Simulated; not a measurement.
# Ge8Er4Ir4, PBE: a self-consistent calculation at fixed positions

Program: an electronic-structure code (development build), plane waves with its own PAW datasets. The cell matches entry 1526089 of the Crystallography Open Database, at 0.978 times its volume per atom.

## Input

Lengths are in Å, energies in eV and positions fractional. Keys for the starting density, mixing and convergence are left out.

```yaml
crystal:
  lattice:
    - [0.0, 0.0, 8.788694]
    - [4.174977, 0.0, 0.0]
    - [2.087489, 7.859598, -4.394347]
  atoms:
    - { symbol: Ge, position: [0.588, 0.412, 0.176] }
    - { symbol: Ge, position: [0.412, 0.588, 0.824] }
    - { symbol: Er, position: [0.7171, 0.7829, 0.4342] }
    - { symbol: Er, position: [0.2829, 0.2171, 0.5658] }
    - { symbol: Ge, position: [0.6412, 0.2064, 0.5872] }
    - { symbol: Ge, position: [0.054, 0.7936, 0.4128] }
    - { symbol: Ge, position: [0.3588, 0.7936, 0.4128] }
    - { symbol: Ge, position: [0.946, 0.2064, 0.5872] }
    - { symbol: Ir, position: [0.3905, 0.3566, 0.2868] }
    - { symbol: Ir, position: [0.1037, 0.6434, 0.7132] }
    - { symbol: Ir, position: [0.6095, 0.6434, 0.7132] }
    - { symbol: Ir, position: [0.8963, 0.3566, 0.2868] }
    - { symbol: Ge, position: [0.0707, 0.4293, 0.1414] }
    - { symbol: Ge, position: [0.9293, 0.5707, 0.8586] }
    - { symbol: Er, position: [0.268, 0.0, 0.0] }
    - { symbol: Er, position: [0.732, 0.0, 0.0] }
kpoints:
  mp_grid: { grid: [3, 5, 3], shift: [0.0, 0.0, 0.5] }
magnetization:
  spin_polarized: false
scf:
  occupations: { method: fermi_dirac }
  lower_state_search: "off"
hamiltonian:
  pseudopotentials: { kind: paw }
  xc: pbe
basis:
  ecutwfc: 420
```

## Result

- Free energy: -130455.3926 eV per cell, -8153.4620 eV per atom (its zero depends on the PAW datasets)
- Energy extrapolated to zero smearing: -130454.2745 eV per cell
- Valence electrons: 268
- k-points at the start of the run: 16
- Spin: not polarised

Electrons near each atom are the smooth valence density's integral over a sphere (radii in Å: Ge 1.40, Er 1.40, Ir 1.40). The spheres may overlap, only waves up to 11 Å⁻¹ are summed, and the values aren't ionic charges.

| Atom | Electrons |
|---|---|
| Ge 1 | 13.33 |
| Ge 2 | 13.33 |
| Er 3 | 20.23 |
| Er 4 | 20.23 |
| Ge 5 | 13.41 |
| Ge 6 | 13.41 |
| Ge 7 | 13.41 |
| Ge 8 | 13.41 |
| Ir 9 | 16.33 |
| Ir 10 | 16.33 |
| Ir 11 | 16.33 |
| Ir 12 | 16.33 |
| Ge 13 | 13.33 |
| Ge 14 | 13.33 |
| Er 15 | 19.95 |
| Er 16 | 19.95 |

Long-wave Fourier components of the smooth valence density, as its integral over the cell times exp(-iG·r), in electrons:

| h k l | d, Å | Re | Im |
|---|---|---|---|
| 0 0 1 | 7.860 | -27.4 | 0.00 |
| 1 0 0 | 7.671 | -2.78 | 0.00 |
| 1 0 -1 | 7.671 | -2.78 | 0.00 |
| 1 0 1 | 4.501 | 3.82 | 0.00 |
| 1 0 -2 | 4.501 | 3.82 | 0.00 |
| 2 0 -1 | 4.394 | -21.0 | 0.00 |
| 0 1 0 | 4.035 | -17.2 | 0.00 |
| 0 1 1 | 4.035 | -17.2 | 0.00 |
| 0 0 2 | 3.930 | 14.8 | 0.00 |
| 2 0 0 | 3.836 | -15.8 | 0.00 |
| 2 0 -2 | 3.836 | -15.8 | 0.00 |
| 1 -1 -1 | 3.771 | -12.8 | 0.00 |
| 1 1 0 | 3.771 | -12.8 | 0.00 |
| 1 -1 0 | 3.400 | 1.29 | 0.00 |

This state isn't known to be the ground state.
